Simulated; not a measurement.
# Ge2Br2P4, PBE: a self-consistent calculation at fixed positions

Program: an electronic-structure code (development build), plane waves with its own PAW datasets. The cell is disordered. It was generated, and needn't be a real material.

## Input

Lengths are in Å, energies in eV and positions fractional. Keys for the starting density, mixing and convergence are left out.

```yaml
crystal:
  lattice:
    - [6.776017, -0.294733, -1.024072]
    - [0.861455, 5.785623, -0.323366]
    - [-0.470178, 1.627477, 5.24218]
  atoms:
    - { symbol: Ge, position: [0.299215, 0.086182, 0.098698] }
    - { symbol: Ge, position: [0.873686, 0.241188, 0.170684] }
    - { symbol: Br, position: [0.168637, 0.724353, 0.792559] }
    - { symbol: Br, position: [0.304459, 0.351476, 0.522025] }
    - { symbol: P, position: [0.948401, 0.72908, 0.199444] }
    - { symbol: P, position: [0.554906, 0.605159, 0.21865] }
    - { symbol: P, position: [0.583511, 0.706173, 0.703882] }
    - { symbol: P, position: [0.906936, 0.380377, 0.647413] }
kpoints:
  mp_grid: { grid: [3, 3, 4], shift: [0.0, 0.5, 0.0] }
magnetization:
  spin_polarized: false
scf:
  occupations: { method: fermi_dirac }
  lower_state_search: "off"
hamiltonian:
  pseudopotentials: { kind: paw }
  xc: pbe
basis:
  ecutwfc: 420
```

## Result

- Free energy: -17172.6182 eV per cell, -2146.5773 eV per atom (its zero depends on the PAW datasets)
- Energy extrapolated to zero smearing: -17172.5274 eV per cell
- Valence electrons: 62
- k-points at the start of the run: 19
- Spin: not polarised

Electrons near each atom are the smooth valence density's integral over a sphere (radii in Å: Ge 1.40, Br 1.40, P 1.39). The spheres may overlap, only waves up to 11 Å⁻¹ are summed, and the values aren't ionic charges.

| Atom | Electrons |
|---|---|
| Ge 1 | 12.29 |
| Ge 2 | 12.41 |
| Br 3 | 5.95 |
| Br 4 | 5.98 |
| P 5 | 3.89 |
| P 6 | 3.96 |
| P 7 | 3.85 |
| P 8 | 3.95 |

Long-wave Fourier components of the smooth valence density, as its integral over the cell times exp(-iG·r), in electrons:

| h k l | d, Å | Re | Im |
|---|---|---|---|
| 1 0 0 | 6.558 | 5.81 | -6.65 |
| 0 1 0 | 5.618 | -0.03 | -10.6 |
| 0 0 1 | 5.162 | 10.3 | -12.3 |
| 1 0 -1 | 4.732 | -1.83 | 0.90 |
| 1 1 0 | 4.691 | -0.15 | -14.3 |
| 0 1 1 | 4.423 | -2.04 | -10.7 |
| 1 -1 0 | 3.940 | -2.43 | -2.24 |
| 1 -1 -1 | 3.843 | -3.11 | -6.29 |
| 1 0 1 | 3.606 | 6.08 | -5.96 |
| 1 1 1 | 3.513 | -8.16 | -10.1 |
| 1 1 -1 | 3.431 | 9.14 | -7.92 |
| 0 1 -1 | 3.384 | 22.2 | 1.98 |
| 2 0 0 | 3.279 | -7.61 | 15.1 |
| 2 0 -1 | 3.190 | -18.9 | 4.69 |

This state isn't known to be the ground state.
